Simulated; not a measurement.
# La4Si4, PBE: a self-consistent calculation at fixed positions

Program: an electronic-structure code (development build), plane waves with its own PAW datasets. The cell is a slab in vacuum. It was generated, and needn't be a real material.

## Input

Lengths are in Å, energies in eV and positions fractional. Keys for the starting density, mixing and convergence are left out.

```yaml
crystal:
  lattice:
    - [8.436712, 0.0, 0.0]
    - [0.010686, 4.017444, 0.0]
    - [0.0, 0.0, 16.442944]
  atoms:
    - { symbol: La, position: [0.197881, 0.238527, 0.317245] }
    - { symbol: La, position: [0.336052, 0.761994, 0.133894] }
    - { symbol: La, position: [0.662962, 0.227057, 0.056837] }
    - { symbol: La, position: [0.824017, 0.753307, 0.242831] }
    - { symbol: Si, position: [0.029562, 0.230953, 0.134276] }
    - { symbol: Si, position: [0.463207, 0.736478, 0.316859] }
    - { symbol: Si, position: [0.531649, 0.217123, 0.228514] }
    - { symbol: Si, position: [0.968359, 0.752625, 0.054385] }
kpoints:
  mp_grid: { grid: [2, 5, 1], shift: [0.0, 0.5, 0.0] }
magnetization:
  spin_polarized: false
scf:
  occupations: { method: fermi_dirac }
  lower_state_search: "off"
hamiltonian:
  pseudopotentials: { kind: paw }
  xc: pbe
basis:
  ecutwfc: 420
```

## Result

- Free energy: -27544.6239 eV per cell, -3443.0780 eV per atom (its zero depends on the PAW datasets)
- Energy extrapolated to zero smearing: -27544.4717 eV per cell
- Valence electrons: 60
- k-points at the start of the run: 6
- Spin: not polarised

Electrons near each atom are the smooth valence density's integral over a sphere (radii in Å: La 1.40, Si 1.40). The spheres may overlap, only waves up to 11 Å⁻¹ are summed, and the values aren't ionic charges.

| Atom | Electrons |
|---|---|
| La 1 | 8.22 |
| La 2 | 8.26 |
| La 3 | 8.21 |
| La 4 | 8.20 |
| Si 5 | 3.28 |
| Si 6 | 3.22 |
| Si 7 | 3.35 |
| Si 8 | 3.18 |

Long-wave Fourier components of the smooth valence density, as its integral over the cell times exp(-iG·r), in electrons:

| h k l | d, Å | Re | Im |
|---|---|---|---|
| 0 0 1 | 16.443 | 18.2 | -43.3 |
| 1 0 0 | 8.437 | -2.47 | -0.59 |
| 0 0 2 | 8.222 | -13.0 | -13.4 |
| 1 0 1 | 7.506 | -5.24 | 7.67 |
| 1 0 -1 | 7.506 | 0.90 | 5.26 |
| 1 0 2 | 5.888 | 3.18 | 6.93 |
| 1 0 -2 | 5.888 | -6.04 | 1.90 |
| 0 0 3 | 5.481 | 4.15 | -1.75 |
| 1 0 3 | 4.596 | -1.19 | 3.26 |
| 1 0 -3 | 4.596 | 3.14 | -2.62 |
| 2 0 0 | 4.218 | -6.66 | 1.45 |
| 0 0 4 | 4.111 | 0.12 | -12.0 |
| 2 0 1 | 4.086 | 3.13 | 5.57 |
| 2 0 -1 | 4.086 | -3.55 | -5.55 |

This state isn't known to be the ground state.
